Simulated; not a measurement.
# Ti30Ag10, a composed functional: a self-consistent calculation at fixed positions

Program: an electronic-structure code (development build), plane waves with its own PAW datasets. The cell is a slab in vacuum. It was generated, and needn't be a real material.

## Input

Lengths are in Å, energies in eV and positions fractional. Keys for the starting density, mixing and convergence are left out.

```yaml
crystal:
  lattice:
    - [4.001344, 0.0, 0.0]
    - [0.020869, 4.05698, 0.0]
    - [0.0, 0.0, 54.397095]
  atoms:
    - { symbol: Ti, position: [0.460233, 0.003767, 0.022687] }
    - { symbol: Ti, position: [0.515814, 0.982139, 0.099073] }
    - { symbol: Ti, position: [0.495037, 0.942451, 0.178353] }
    - { symbol: Ti, position: [0.522697, 0.905799, 0.258406] }
    - { symbol: Ti, position: [0.505667, 0.8581, 0.3333] }
    - { symbol: Ti, position: [0.532408, 0.830241, 0.414805] }
    - { symbol: Ti, position: [0.536367, 0.812405, 0.493321] }
    - { symbol: Ti, position: [0.480336, 0.764508, 0.57362] }
    - { symbol: Ti, position: [0.531638, 0.749704, 0.655266] }
    - { symbol: Ti, position: [0.53154, 0.704372, 0.733934] }
    - { symbol: Ti, position: [0.489832, 0.534216, 0.058664] }
    - { symbol: Ti, position: [0.529239, 0.417554, 0.135948] }
    - { symbol: Ti, position: [0.520474, 0.416645, 0.217167] }
    - { symbol: Ti, position: [0.514817, 0.380009, 0.298798] }
    - { symbol: Ti, position: [0.473057, 0.287586, 0.37771] }
    - { symbol: Ti, position: [0.514218, 0.310279, 0.456189] }
    - { symbol: Ti, position: [0.520319, 0.264379, 0.532003] }
    - { symbol: Ti, position: [0.558626, 0.260779, 0.612216] }
    - { symbol: Ti, position: [0.503024, 0.226957, 0.693406] }
    - { symbol: Ti, position: [0.510469, 0.231627, 0.772187] }
    - { symbol: Ag, position: [0.012945, 0.993774, 0.059005] }
    - { symbol: Ag, position: [0.049267, 0.936725, 0.13811] }
    - { symbol: Ag, position: [0.99166, 0.887015, 0.21598] }
    - { symbol: Ag, position: [0.010886, 0.813008, 0.298005] }
    - { symbol: Ag, position: [0.972306, 0.82274, 0.376395] }
    - { symbol: Ag, position: [0.993549, 0.799613, 0.454497] }
    - { symbol: Ag, position: [0.003468, 0.78035, 0.534127] }
    - { symbol: Ag, position: [0.007186, 0.739934, 0.615287] }
    - { symbol: Ag, position: [0.004851, 0.731922, 0.692773] }
    - { symbol: Ag, position: [0.011172, 0.687164, 0.771704] }
    - { symbol: Ti, position: [0.992931, 0.496343, 0.021677] }
    - { symbol: Ti, position: [0.018194, 0.498449, 0.09809] }
    - { symbol: Ti, position: [0.992131, 0.45434, 0.175797] }
    - { symbol: Ti, position: [0.998497, 0.424074, 0.259818] }
    - { symbol: Ti, position: [0.010488, 0.372639, 0.339014] }
    - { symbol: Ti, position: [0.013282, 0.359529, 0.415916] }
    - { symbol: Ti, position: [0.991271, 0.286704, 0.493049] }
    - { symbol: Ti, position: [0.001635, 0.315046, 0.578252] }
    - { symbol: Ti, position: [0.032966, 0.243658, 0.654109] }
    - { symbol: Ti, position: [0.051721, 0.205069, 0.732255] }
kpoints:
  mp_grid: { grid: [5, 5, 1], shift: [0.0, 0.5, 0.0] }
magnetization:
  spin_polarized: false
scf:
  occupations: { method: fermi_dirac, width: 0.0741 }
  lower_state_search: "off"
hamiltonian:
  pseudopotentials: { kind: paw }
  xc: { exchange: { rpw86: 0.68, rpbe: 0.32 }, correlation: pbe }
basis:
  ecutwfc: 420
```

## Result

- Free energy: -151695.7975 eV per cell, -3792.3949 eV per atom (its zero depends on the PAW datasets)
- Energy extrapolated to zero smearing: -151695.1455 eV per cell
- Valence electrons: 550
- k-points at the start of the run: 13
- Spin: not polarised

Electrons near each atom are the smooth valence density's integral over a sphere (radii in Å: Ti 1.40, Ag 1.40). The spheres may overlap, only waves up to 11 Å⁻¹ are summed, and the values aren't ionic charges.

| Atom | Electrons |
|---|---|
| Ti 1 | 10.84 |
| Ti 2 | 10.92 |
| Ti 3 | 10.87 |
| Ti 4 | 10.83 |
| Ti 5 | 10.92 |
| Ti 6 | 10.91 |
| Ti 7 | 10.94 |
| Ti 8 | 10.85 |
| Ti 9 | 10.88 |
| Ti 10 | 10.89 |
| Ti 11 | 10.95 |
| Ti 12 | 10.89 |
| Ti 13 | 10.79 |
| Ti 14 | 10.95 |
| Ti 15 | 10.87 |
| Ti 16 | 10.89 |
| Ti 17 | 10.79 |
| Ti 18 | 10.91 |
| Ti 19 | 10.88 |
| Ti 20 | 10.70 |
| Ag 21 | 18.37 |
| Ag 22 | 18.32 |
| Ag 23 | 18.27 |
| Ag 24 | 18.38 |
| Ag 25 | 18.31 |
| Ag 26 | 18.34 |
| Ag 27 | 18.25 |
| Ag 28 | 18.33 |
| Ag 29 | 18.32 |
| Ag 30 | 18.19 |
| Ti 31 | 10.80 |
| Ti 32 | 10.90 |
| Ti 33 | 10.87 |
| Ti 34 | 10.88 |
| Ti 35 | 10.89 |
| Ti 36 | 10.91 |
| Ti 37 | 10.95 |
| Ti 38 | 10.94 |
| Ti 39 | 10.88 |
| Ti 40 | 10.90 |

Long-wave Fourier components of the smooth valence density, as its integral over the cell times exp(-iG·r), in electrons:

| h k l | d, Å | Re | Im |
|---|---|---|---|
| 0 0 1 | 54.397 | -108 | -80.0 |
| 0 0 2 | 27.198 | -30.7 | -102 |
| 0 0 3 | 18.132 | 24.5 | -70.4 |
| 0 0 4 | 13.599 | 20.6 | -15.9 |
| 0 0 5 | 10.879 | -9.05 | -2.22 |
| 0 0 6 | 9.066 | -20.4 | -13.9 |
| 0 0 7 | 7.771 | -10.6 | -37.9 |
| 0 0 8 | 6.800 | 4.91 | -26.3 |
| 0 0 9 | 6.044 | 2.99 | -5.56 |
| 0 0 10 | 5.440 | -2.49 | 1.32 |
| 0 0 11 | 4.945 | -30.1 | -13.6 |
| 0 0 12 | 4.533 | -43.3 | -24.1 |
| 0 0 13 | 4.184 | 47.0 | 23.5 |
| 0 1 0 | 4.057 | 12.6 | 54.5 |

This state isn't known to be the ground state.
